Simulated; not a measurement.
# Ba2FeMoO6, PBE: a self-consistent calculation at fixed positions

Program: an electronic-structure code (development build), plane waves with its own PAW datasets. The cell is strained, with displaced atoms. It was generated, and needn't be a real material.

## Input

Lengths are in Å, energies in eV and positions fractional. Keys for the starting density, mixing and convergence are left out.

```yaml
crystal:
  lattice:
    - [-0.108189, 3.935325, 4.142502]
    - [3.951078, -0.034804, 4.069118]
    - [3.932421, 3.843283, -0.016146]
  atoms:
    - { symbol: Ba, position: [0.248845, 0.245759, 0.270883] }
    - { symbol: Ba, position: [0.728653, 0.748535, 0.736405] }
    - { symbol: Fe, position: [0.520417, 0.49949, 0.496917] }
    - { symbol: Mo, position: [0.031965, 0.000905, 0.997705] }
    - { symbol: O, position: [0.743081, 0.25209, 0.26697] }
    - { symbol: O, position: [0.245435, 0.746021, 0.233583] }
    - { symbol: O, position: [0.222404, 0.789679, 0.732352] }
    - { symbol: O, position: [0.753135, 0.206375, 0.787071] }
    - { symbol: O, position: [0.215757, 0.242772, 0.754764] }
    - { symbol: O, position: [0.776054, 0.793495, 0.202532] }
kpoints:
  mp_grid: { grid: [4, 4, 4], shift: [0.0, 0.5, 0.0] }
magnetization:
  spin_polarized: false
scf:
  occupations: { method: cold, width: 0.0417 }
  lower_state_search: "off"
hamiltonian:
  pseudopotentials: { kind: paw }
  xc: pbe
basis:
  ecutwfc: 420
```

## Result

- Free energy: -24745.1565 eV per cell, -2474.5156 eV per atom (its zero depends on the PAW datasets)
- Energy extrapolated to zero smearing: -24745.1567 eV per cell
- Valence electrons: 86
- k-points at the start of the run: 32
- Spin: not polarised

Electrons near each atom are the smooth valence density's integral over a sphere (radii in Å: Ba 1.40, Fe 1.40, Mo 1.40, O 0.95). The spheres may overlap, only waves up to 11 Å⁻¹ are summed, and the values aren't ionic charges.

| Atom | Electrons |
|---|---|
| Ba 1 | 7.45 |
| Ba 2 | 7.45 |
| Fe 3 | 15.76 |
| Mo 4 | 14.32 |
| O 5 | 5.69 |
| O 6 | 5.81 |
| O 7 | 5.72 |
| O 8 | 5.71 |
| O 9 | 5.81 |
| O 10 | 5.70 |

Long-wave Fourier components of the smooth valence density, as its integral over the cell times exp(-iG·r), in electrons:

| h k l | d, Å | Re | Im |
|---|---|---|---|
| 1 0 0 | 4.728 | -1.06 | -0.10 |
| 0 1 0 | 4.617 | 1.19 | -0.28 |
| 0 0 1 | 4.582 | -2.16 | 0.02 |
| 1 1 1 | 4.559 | 0.69 | -0.09 |
| 1 1 0 | 4.113 | 22.6 | -2.37 |
| 0 1 1 | 3.994 | 22.2 | 2.84 |
| 1 0 1 | 3.905 | 22.0 | -0.28 |
| 1 0 -1 | 2.897 | 16.2 | -2.05 |
| 2 1 1 | 2.852 | 15.2 | -5.15 |
| 1 -1 0 | 2.838 | 15.8 | -2.12 |
| 1 2 1 | 2.834 | 15.6 | 1.88 |
| 0 1 -1 | 2.813 | 16.3 | -0.95 |
| 1 1 2 | 2.749 | 14.7 | -0.45 |
| 2 1 0 | 2.494 | -8.20 | 0.34 |

This state isn't known to be the ground state.
